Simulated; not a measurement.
# Y3Au3B3, r2SCAN: a self-consistent calculation at fixed positions

Program: an electronic-structure code (development build), plane waves with its own PAW datasets. The cell is a known structure type with other elements put in, at an estimated volume. It was generated, and needn't be a real material.

## Input

Lengths are in Å, energies in eV and positions fractional. Keys for the starting density, mixing and convergence are left out.

```yaml
crystal:
  lattice:
    - [3.607997, 6.249234, 0.0]
    - [-3.607997, 6.249234, 0.0]
    - [0.0, 0.0, 3.897635]
  atoms:
    - { symbol: "Y", position: [0.595, 0.405, 0.5] }
    - { symbol: "Y", position: [0.405, 0.0, 0.5] }
    - { symbol: "Y", position: [0.0, 0.595, 0.5] }
    - { symbol: Au, position: [0.3333, 0.3334, 0.0] }
    - { symbol: Au, position: [0.6667, 0.6666, 0.0] }
    - { symbol: Au, position: [0.0, 0.0, 0.5] }
    - { symbol: B, position: [0.25, 0.75, 0.0] }
    - { symbol: B, position: [0.75, 0.0, 0.0] }
    - { symbol: B, position: [0.0, 0.25, 0.0] }
kpoints:
  mp_grid: { grid: [3, 3, 5], shift: [0.0, 0.0, 0.0] }
magnetization:
  spin_polarized: false
scf:
  occupations: { method: tetrahedron }
  lower_state_search: "off"
hamiltonian:
  pseudopotentials: { kind: paw }
  xc: r2scan
basis:
  ecutwfc: 500
```

## Result

- Free energy: -51538.5344 eV per cell, -5726.5038 eV per atom (its zero depends on the PAW datasets)
- Valence electrons: 99
- k-points at the start of the run: 12
- Spin: not polarised

Electrons near each atom are the smooth valence density's integral over a sphere (radii in Å: Y 1.40, Au 1.40, B 1.15). The spheres may overlap, only waves up to 11 Å⁻¹ are summed, and the values aren't ionic charges.

| Atom | Electrons |
|---|---|
| Y 1 | 8.80 |
| Y 2 | 8.80 |
| Y 3 | 8.80 |
| Au 4 | 18.01 |
| Au 5 | 18.01 |
| Au 6 | 17.85 |
| B 7 | 2.17 |
| B 8 | 2.17 |
| B 9 | 2.17 |

Long-wave Fourier components of the smooth valence density, as its integral over the cell times exp(-iG·r), in electrons:

| h k l | d, Å | Re | Im |
|---|---|---|---|
| 0 1 0 | 6.249 | -3.33 | 0.00 |
| 1 0 0 | 6.249 | -3.31 | 0.00 |
| 1 1 0 | 6.249 | -3.31 | 0.00 |
| 0 0 1 | 3.898 | -0.47 | 0.00 |
| 1 -1 0 | 3.608 | 30.7 | -9.50 |
| 1 2 0 | 3.608 | 30.7 | -9.50 |
| 2 1 0 | 3.608 | 30.7 | 9.50 |
| 0 1 1 | 3.307 | -20.1 | 0.00 |
| 0 1 -1 | 3.307 | -20.1 | 0.00 |
| 1 0 1 | 3.307 | -20.1 | 0.00 |
| 1 0 -1 | 3.307 | -20.1 | 0.00 |
| 1 1 1 | 3.307 | -20.1 | 0.00 |
| 1 1 -1 | 3.307 | -20.1 | 0.00 |
| 0 2 0 | 3.125 | 7.93 | 0.00 |

This state isn't known to be the ground state.
